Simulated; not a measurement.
# Cl2Se2Ge2, a composed functional: a self-consistent calculation at fixed positions

Program: an electronic-structure code (development build), plane waves with its own PAW datasets. The cell is a known structure type with other elements put in, at an estimated volume. It was generated, and needn't be a real material.

## Input

Lengths are in Å, energies in eV and positions fractional. Keys for the starting density, mixing and convergence are left out.

```yaml
crystal:
  lattice:
    - [0.0, 3.949319, 0.0]
    - [3.949319, 0.0, 0.0]
    - [1.974659, 1.974659, -8.521221]
  atoms:
    - { symbol: Cl, position: [0.1344, 0.1344, 0.7312] }
    - { symbol: Cl, position: [0.8656, 0.8656, 0.2688] }
    - { symbol: Se, position: [0.3135, 0.3135, 0.373] }
    - { symbol: Se, position: [0.6865, 0.6865, 0.627] }
    - { symbol: Ge, position: [0.5, 0.0, 0.0] }
    - { symbol: Ge, position: [0.0, 0.5, 0.0] }
kpoints:
  mp_grid: { grid: [5, 5, 2], shift: [0.0, 0.0, 0.0] }
magnetization:
  spin_polarized: false
scf:
  occupations: { method: fermi_dirac }
  lower_state_search: "off"
hamiltonian:
  pseudopotentials: { kind: paw }
  xc: { exchange: r2scan, correlation: pbe }
basis:
  ecutwfc: 500
```

## Result

- Free energy: -21722.1725 eV per cell, -3620.3621 eV per atom (its zero depends on the PAW datasets)
- Energy extrapolated to zero smearing: -21722.0558 eV per cell
- Valence electrons: 74
- k-points at the start of the run: 18
- Spin: not polarised

Electrons near each atom are the smooth valence density's integral over a sphere (radii in Å: Cl 1.28, Se 1.40, Ge 1.40). The spheres may overlap, only waves up to 11 Å⁻¹ are summed, and the values aren't ionic charges.

| Atom | Electrons |
|---|---|
| Cl 1 | 6.12 |
| Cl 2 | 6.12 |
| Se 3 | 14.59 |
| Se 4 | 14.59 |
| Ge 5 | 12.52 |
| Ge 6 | 12.52 |

Long-wave Fourier components of the smooth valence density, as its integral over the cell times exp(-iG·r), in electrons:

| h k l | d, Å | Re | Im |
|---|---|---|---|
| 0 0 1 | 8.521 | 3.62 | 0.00 |
| 0 0 2 | 4.261 | 12.3 | 0.00 |
| 0 1 1 | 3.847 | -3.59 | 0.00 |
| 1 0 1 | 3.847 | -3.59 | 0.00 |
| 0 1 0 | 3.847 | -3.59 | 0.00 |
| 1 0 0 | 3.847 | -3.59 | 0.00 |
| 0 1 2 | 3.243 | 14.8 | 0.00 |
| 1 0 2 | 3.243 | 14.8 | 0.00 |
| 0 1 -1 | 3.243 | 14.8 | 0.00 |
| 1 0 -1 | 3.243 | 14.8 | 0.00 |
| 0 0 3 | 2.840 | 36.1 | 0.00 |
| 1 1 1 | 2.793 | 8.67 | 0.00 |
| 1 -1 0 | 2.793 | 8.66 | 0.00 |
| 1 -1 1 | 2.654 | -32.1 | 0.00 |

This state isn't known to be the ground state.
